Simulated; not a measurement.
# TbRu2CrB2, PBE: a self-consistent calculation at fixed positions

Program: an electronic-structure code (development build), plane waves with its own PAW datasets. The cell is a crystal's, with a point defect. It was generated, and needn't be a real material.

## Input

Lengths are in Å, energies in eV and positions fractional. Keys for the starting density, mixing and convergence are left out.

```yaml
crystal:
  lattice:
    - [5.612063, 0.025277, 0.042207]
    - [-2.784141, 4.741346, -0.026261]
    - [0.02312, -0.003262, 3.022561]
  atoms:
    - { symbol: Tb, position: [0.986039, 0.994797, 0.999953] }
    - { symbol: Ru, position: [0.493584, 0.998316, 0.529919] }
    - { symbol: Cr, position: [0.490721, 0.494815, 0.496313] }
    - { symbol: Ru, position: [0.989271, 0.487772, 0.4639] }
    - { symbol: B, position: [0.328028, 0.694716, 0.974834] }
    - { symbol: B, position: [0.635294, 0.319386, 0.994721] }
kpoints:
  mp_grid: { grid: [4, 4, 6], shift: [0.0, 0.5, 0.0] }
magnetization:
  spin_polarized: false
scf:
  occupations: { method: fermi_dirac }
  lower_state_search: "off"
hamiltonian:
  pseudopotentials: { kind: paw }
  xc: pbe
basis:
  ecutwfc: 420
```

## Result

- Free energy: -25387.0149 eV per cell, -4231.1691 eV per atom (its zero depends on the PAW datasets)
- Energy extrapolated to zero smearing: -25386.5960 eV per cell
- Valence electrons: 71
- k-points at the start of the run: 48
- Spin: not polarised

Electrons near each atom are the smooth valence density's integral over a sphere (radii in Å: Tb 1.40, Ru 1.40, Cr 1.40, B 1.15). The spheres may overlap, only waves up to 11 Å⁻¹ are summed, and the values aren't ionic charges.

| Atom | Electrons |
|---|---|
| Tb 1 | 16.96 |
| Ru 2 | 15.63 |
| Cr 3 | 13.61 |
| Ru 4 | 15.32 |
| B 5 | 3.14 |
| B 6 | 3.10 |

Long-wave Fourier components of the smooth valence density, as its integral over the cell times exp(-iG·r), in electrons:

| h k l | d, Å | Re | Im |
|---|---|---|---|
| 1 0 0 | 4.852 | 0.89 | 0.71 |
| 1 -1 0 | 4.813 | -1.34 | 0.49 |
| 0 1 0 | 4.754 | 1.77 | -0.67 |
| 0 0 1 | 3.022 | -13.9 | -0.28 |
| 2 -1 0 | 2.806 | 4.22 | 1.62 |
| 1 1 0 | 2.770 | 4.18 | 0.53 |
| 1 -2 0 | 2.749 | 4.14 | -0.11 |
| 1 0 1 | 2.579 | 17.7 | -2.31 |
| 1 -1 1 | 2.576 | 16.8 | 0.29 |
| 0 1 -1 | 2.553 | 17.8 | -2.36 |
| 1 0 -1 | 2.552 | 16.9 | 4.34 |
| 0 1 1 | 2.548 | 17.2 | 4.65 |
| 1 -1 -1 | 2.543 | 16.7 | 0.34 |
| 2 0 0 | 2.426 | 31.9 | 4.09 |

This state isn't known to be the ground state.
